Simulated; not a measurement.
# K2YB2, r2SCAN: a self-consistent calculation at fixed positions

Program: an electronic-structure code (development build), plane waves with its own PAW datasets. The cell is a known structure type with other elements put in, at an estimated volume. It was generated, and needn't be a real material.

## Input

Lengths are in Å, energies in eV and positions fractional. Keys for the starting density, mixing and convergence are left out.

```yaml
crystal:
  lattice:
    - [0.0, 4.308017, 0.0]
    - [4.308017, 0.0, 0.0]
    - [2.154008, 2.154008, -5.80416]
  atoms:
    - { symbol: K, position: [0.75, 0.25, 0.5] }
    - { symbol: K, position: [0.25, 0.75, 0.5] }
    - { symbol: "Y", position: [0.0, 0.0, 0.0] }
    - { symbol: B, position: [0.375, 0.375, 0.25] }
    - { symbol: B, position: [0.625, 0.625, 0.75] }
kpoints:
  mp_grid: { grid: [5, 5, 3], shift: [0.0, 0.0, 0.0] }
magnetization:
  spin_polarized: false
scf:
  occupations: { method: cold, width: 0.1982 }
  lower_state_search: "off"
hamiltonian:
  pseudopotentials: { kind: paw }
  xc: r2scan
basis:
  ecutwfc: 500
```

## Result

- Free energy: -7248.4202 eV per cell, -1449.6840 eV per atom (its zero depends on the PAW datasets)
- Energy extrapolated to zero smearing: -7248.4228 eV per cell
- Valence electrons: 35
- k-points at the start of the run: 24
- Spin: not polarised

Electrons near each atom are the smooth valence density's integral over a sphere (radii in Å: K 1.40, Y 1.40, B 1.15). The spheres may overlap, only waves up to 11 Å⁻¹ are summed, and the values aren't ionic charges.

| Atom | Electrons |
|---|---|
| K 1 | 8.15 |
| K 2 | 8.15 |
| Y 3 | 8.61 |
| B 4 | 2.29 |
| B 5 | 2.29 |

Long-wave Fourier components of the smooth valence density, as its integral over the cell times exp(-iG·r), in electrons:

| h k l | d, Å | Re | Im |
|---|---|---|---|
| 0 0 1 | 5.804 | -6.25 | 0.00 |
| 0 1 0 | 4.039 | 3.88 | 0.00 |
| 0 1 1 | 4.039 | 3.88 | 0.00 |
| 1 0 0 | 4.039 | 3.88 | 0.00 |
| 1 0 1 | 4.039 | 3.88 | 0.00 |
| 1 -1 0 | 3.046 | -2.42 | 0.00 |
| 1 1 1 | 3.046 | -2.41 | 0.00 |
| 0 0 2 | 2.902 | 12.4 | 0.00 |
| 0 1 2 | 2.879 | 6.88 | 0.00 |
| 0 1 -1 | 2.879 | 6.88 | 0.00 |
| 1 0 2 | 2.879 | 6.88 | 0.00 |
| 1 0 -1 | 2.879 | 6.88 | 0.00 |
| 1 1 0 | 2.697 | 13.5 | 0.00 |
| 1 1 2 | 2.697 | 13.5 | 0.00 |

This state isn't known to be the ground state.
